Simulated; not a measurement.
# N2SbCa2, a composed functional: a self-consistent calculation at fixed positions

Program: an electronic-structure code (development build), plane waves with its own PAW datasets. The cell is a known structure type with other elements put in, then strained and with its atoms displaced. It was generated, and needn't be a real material.

## Input

Lengths are in Å, energies in eV and positions fractional. Keys for the starting density, mixing and convergence are left out.

```yaml
crystal:
  lattice:
    - [-0.000196, 3.898535, 0.000975]
    - [3.900015, -0.000196, 0.000883]
    - [1.948429, 1.947535, -6.53686]
  atoms:
    - { symbol: "N", position: [0.284675, 0.710816, 0.4924] }
    - { symbol: "N", position: [0.809952, 0.272422, 0.499177] }
    - { symbol: Sb, position: [0.058212, 0.966384, 0.995883] }
    - { symbol: Ca, position: [0.326141, 0.311687, 0.317853] }
    - { symbol: Ca, position: [0.626997, 0.619509, 0.74141] }
kpoints:
  mp_grid: { grid: [3, 3, 2], shift: [0, 0, 0] }
magnetization:
  spin_polarized: false
scf:
  occupations: { method: fermi_dirac }
hamiltonian:
  pseudopotentials: { kind: paw }
  xc:
    exchange: pbe
    correlation: pbe
    exx: { coeff: 0.281, omega: 0.269 }
basis:
  ecutwfc: 420
```

## Result

The hybrid ran on the mesh above. Its free energy and density were then corrected to a 5×5×3 mesh, by adding the change that a PBE run showed between the two meshes.

- Free energy: -10888.6207 eV per cell, -2177.7241 eV per atom (its zero depends on the PAW datasets)
- Valence electrons: 45
- k-points at the start of the run: 10
- Spin: not polarised

Electrons near each atom are the smooth valence density's integral over a sphere (radii in Å: N 1.02, Sb 1.40, Ca 1.40). The spheres may overlap, only waves up to 11 Å⁻¹ are summed, and the values aren't ionic charges.

| Atom | Electrons |
|---|---|
| N 1 | 4.47 |
| N 2 | 4.49 |
| Sb 3 | 13.02 |
| Ca 4 | 8.86 |
| Ca 5 | 8.51 |

Long-wave Fourier components of the smooth valence density, as its integral over the cell times exp(-iG·r), in electrons:

| h k l | d, Å | Re | Im |
|---|---|---|---|
| 0 0 1 | 6.538 | -0.26 | 0.81 |
| 0 1 0 | 3.738 | 1.32 | 0.43 |
| 0 1 1 | 3.737 | 3.02 | 2.38 |
| 1 0 0 | 3.736 | 2.66 | -5.13 |
| 1 0 1 | 3.736 | 0.47 | -2.89 |
| 0 0 2 | 3.269 | 6.64 | 4.81 |
| 0 1 -1 | 2.907 | 19.0 | 5.63 |
| 1 0 -1 | 2.906 | 17.2 | 0.18 |
| 0 1 2 | 2.906 | 16.3 | 0.58 |
| 1 0 2 | 2.905 | 18.6 | -4.99 |
| 1 -1 0 | 2.757 | 11.4 | -3.01 |
| 1 1 1 | 2.757 | 12.4 | 2.14 |
| 1 1 0 | 2.541 | 9.82 | -3.66 |
| 1 -1 -1 | 2.541 | 9.31 | -6.57 |

This state isn't known to be the ground state.
